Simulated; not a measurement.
# Ge2Fe2Dy, r2SCAN: a self-consistent calculation at fixed positions

Program: an electronic-structure code (development build), plane waves with its own PAW datasets. The cell matches entry 1525172 of the Crystallography Open Database, at 1.007 times its volume per atom.

## Input

Lengths are in Å, energies in eV and positions fractional. Keys for the starting density, mixing and convergence are left out.

```yaml
crystal:
  lattice:
    - [-1.9828714, 1.9828714, 5.23604327]
    - [1.9828714, -1.9828714, 5.23604327]
    - [1.9828714, 1.9828714, -5.23604327]
  atoms:
    - { symbol: Ge, position: [0.38, 0.38, 0.0] }
    - { symbol: Ge, position: [0.62, 0.62, 0.0] }
    - { symbol: Fe, position: [0.75, 0.25, 0.5], spin: 4.0 }
    - { symbol: Fe, position: [0.25, 0.75, 0.5], spin: 4.0 }
    - { symbol: Dy, position: [0.0, 0.0, 0.0], spin: 5.0 }
kpoints:
  mp_grid: { grid: [5, 5, 6], shift: [0.0, 0.0, 0.5] }
magnetization:
  spin_polarized: true
scf:
  occupations: { method: fermi_dirac }
hamiltonian:
  pseudopotentials: { kind: paw }
  xc: r2scan
basis:
  ecutwfc: 500
```

## Result

- Free energy: -28197.9853 eV per cell, -5639.5971 eV per atom (its zero depends on the PAW datasets)
- Energy extrapolated to zero smearing: -28197.9247 eV per cell
- Valence electrons: 80
- k-points at the start of the run: 45
- Spin: collinear
- Total spin moment of the cell: about 10.0 μB

Electrons near each atom are the smooth valence density's integral over a sphere (radii in Å: Ge 1.40, Fe 1.40, Dy 1.40). The spheres may overlap, only waves up to 11 Å⁻¹ are summed, and the values aren't ionic charges. The spin moments are the program's own, from other spheres that don't overlap.

| Atom | Electrons | Spin moment, μB |
|---|---|---|
| Ge 1 | 13.41 | -0.07 |
| Ge 2 | 13.41 | -0.07 |
| Fe 3 | 15.73 | 2.66 |
| Fe 4 | 15.73 | 2.66 |
| Dy 5 | 17.73 | 4.82 |

Long-wave Fourier components of the smooth valence density, as its integral over the cell times exp(-iG·r), in electrons:

| h k l | d, Å | Re | Im |
|---|---|---|---|
| 1 1 -1 | 5.236 | -10.2 | 0.00 |
| 0 1 0 | 3.709 | -1.43 | 0.00 |
| 0 1 -1 | 3.709 | -1.43 | 0.00 |
| 1 0 0 | 3.709 | -1.43 | 0.00 |
| 1 0 -1 | 3.709 | -1.43 | 0.00 |
| 0 0 1 | 2.804 | 8.61 | 0.00 |
| 1 -1 0 | 2.804 | 8.61 | 0.00 |
| 1 2 -2 | 2.620 | 22.7 | 0.00 |
| 1 2 -1 | 2.620 | 22.7 | 0.00 |
| 2 1 -2 | 2.620 | 22.7 | 0.00 |
| 2 1 -1 | 2.620 | 22.7 | 0.00 |
| 2 2 -2 | 2.618 | 14.3 | 0.00 |
| 0 2 -1 | 2.472 | 31.9 | 0.00 |
| 1 1 0 | 2.472 | 31.9 | 0.00 |

This state isn't known to be the ground state. An open f shell has many self-consistent states, and a run often ends in a higher one.
